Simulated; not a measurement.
# Si4Hf2, a composed functional: a self-consistent calculation at fixed positions

Program: an electronic-structure code (development build), plane waves with its own PAW datasets. The cell is a known structure type with other elements put in, then strained and with its atoms displaced. It was generated, and needn't be a real material.

## Input

Lengths are in Å, energies in eV and positions fractional. Keys for the starting density, mixing and convergence are left out.

```yaml
crystal:
  lattice:
    - [0.060307, 3.942226, 3.874104]
    - [3.954469, 0.122092, 3.812319]
    - [4.059644, 3.985616, 0.016917]
  atoms:
    - { symbol: Si, position: [0.668043, 0.658453, 0.517808] }
    - { symbol: Si, position: [0.145117, 0.626478, 0.597961] }
    - { symbol: Si, position: [0.632627, 0.517023, 0.161934] }
    - { symbol: Si, position: [0.685, 0.086704, 0.667392] }
    - { symbol: Hf, position: [0.007775, 0.057458, 0.015441] }
    - { symbol: Hf, position: [0.244597, 0.318435, 0.250833] }
kpoints:
  mp_grid: { grid: [4, 4, 4], shift: [0.5, 0.0, 0.0] }
magnetization:
  spin_polarized: false
scf:
  occupations: { method: fermi_dirac, width: 0.0302 }
  lower_state_search: "off"
hamiltonian:
  pseudopotentials: { kind: paw }
  xc: { exchange: r2scan, correlation: pbe }
basis:
  ecutwfc: 500
```

## Result

- Free energy: -34015.8623 eV per cell, -5669.3104 eV per atom (its zero depends on the PAW datasets)
- Energy extrapolated to zero smearing: -34015.8556 eV per cell
- Valence electrons: 68
- k-points at the start of the run: 32
- Spin: not polarised

Electrons near each atom are the smooth valence density's integral over a sphere (radii in Å: Si 1.40, Hf 1.40). The spheres may overlap, only waves up to 11 Å⁻¹ are summed, and the values aren't ionic charges.

| Atom | Electrons |
|---|---|
| Si 1 | 3.19 |
| Si 2 | 3.22 |
| Si 3 | 3.44 |
| Si 4 | 3.14 |
| Hf 5 | 23.82 |
| Hf 6 | 23.81 |

Long-wave Fourier components of the smooth valence density, as its integral over the cell times exp(-iG·r), in electrons:

| h k l | d, Å | Re | Im |
|---|---|---|---|
| 1 1 1 | 4.582 | 23.8 | 6.46 |
| 0 0 1 | 4.554 | 17.0 | -21.9 |
| 1 0 0 | 4.493 | 19.8 | -18.2 |
| 0 1 0 | 4.397 | 7.79 | -24.1 |
| 0 1 1 | 3.974 | 0.18 | -0.40 |
| 1 0 1 | 3.900 | -0.11 | -2.98 |
| 1 1 0 | 3.834 | 0.63 | 0.31 |
| 1 1 2 | 2.844 | 29.1 | -17.5 |
| 1 0 -1 | 2.776 | 32.4 | 0.83 |
| 2 1 1 | 2.763 | 28.7 | -14.6 |
| 1 2 1 | 2.743 | 20.8 | -23.6 |
| 1 -1 0 | 2.727 | 29.7 | 12.3 |
| 0 1 -1 | 2.706 | 30.3 | -12.6 |
| 0 1 2 | 2.416 | 18.6 | 6.37 |

This state isn't known to be the ground state.
